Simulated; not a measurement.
# Ru4Eu2, r2SCAN: a self-consistent calculation at fixed positions

Program: an electronic-structure code (development build), plane waves with its own PAW datasets. The cell is a known structure type with other elements put in, then strained and with its atoms displaced. It was generated, and needn't be a real material.

## Input

Lengths are in Å, energies in eV and positions fractional. Keys for the starting density, mixing and convergence are left out.

```yaml
crystal:
  lattice:
    - [-0.066992, 4.014756, 3.927151]
    - [3.921513, 0.057131, 3.803027]
    - [4.037962, 4.007081, -0.059318]
  atoms:
    - { symbol: Ru, position: [0.619263, 0.613594, 0.644995] }
    - { symbol: Ru, position: [0.129946, 0.622765, 0.614447] }
    - { symbol: Ru, position: [0.631468, 0.624655, 0.107611] }
    - { symbol: Ru, position: [0.619382, 0.104641, 0.644485] }
    - { symbol: Eu, position: [0.007722, 0.015243, 0.98853] }
    - { symbol: Eu, position: [0.260538, 0.254576, 0.237561] }
kpoints:
  mp_grid: { grid: [4, 4, 4], shift: [0.5, 0.5, 0.0] }
magnetization:
  spin_polarized: false
scf:
  occupations: { method: gaussian, width: 0.2528 }
  lower_state_search: standard
hamiltonian:
  pseudopotentials: { kind: paw }
  xc: r2scan
basis:
  ecutwfc: 500
```

## Result

- Free energy: -41108.1771 eV per cell, -6851.3629 eV per atom (its zero depends on the PAW datasets)
- Energy extrapolated to zero smearing: -41108.0294 eV per cell
- Valence electrons: 98
- k-points at the start of the run: 32
- Spin: not polarised

Electrons near each atom are the smooth valence density's integral over a sphere (radii in Å: Ru 1.40, Eu 1.40). The spheres may overlap, only waves up to 11 Å⁻¹ are summed, and the values aren't ionic charges.

| Atom | Electrons |
|---|---|
| Ru 1 | 14.99 |
| Ru 2 | 14.96 |
| Ru 3 | 14.99 |
| Ru 4 | 15.00 |
| Eu 5 | 14.69 |
| Eu 6 | 14.68 |

Long-wave Fourier components of the smooth valence density, as its integral over the cell times exp(-iG·r), in electrons:

| h k l | d, Å | Re | Im |
|---|---|---|---|
| 1 0 0 | 4.652 | -6.65 | 4.06 |
| 0 0 1 | 4.638 | -1.52 | 8.74 |
| 1 1 1 | 4.547 | -3.37 | -7.72 |
| 0 1 0 | 4.460 | -5.33 | 4.38 |
| 0 1 1 | 4.010 | -1.07 | -0.91 |
| 1 0 1 | 3.982 | -3.34 | 0.23 |
| 1 1 0 | 3.891 | -0.96 | -0.66 |
| 1 0 -1 | 2.860 | 17.9 | 2.82 |
| 1 1 2 | 2.844 | 18.1 | 0.52 |
| 1 -1 0 | 2.807 | 17.8 | 0.66 |
| 2 1 1 | 2.807 | 17.6 | -1.18 |
| 0 1 -1 | 2.760 | 17.4 | -2.39 |
| 1 2 1 | 2.730 | 17.2 | -2.62 |
| 0 1 2 | 2.446 | 15.8 | 20.4 |

This state isn't known to be the ground state.
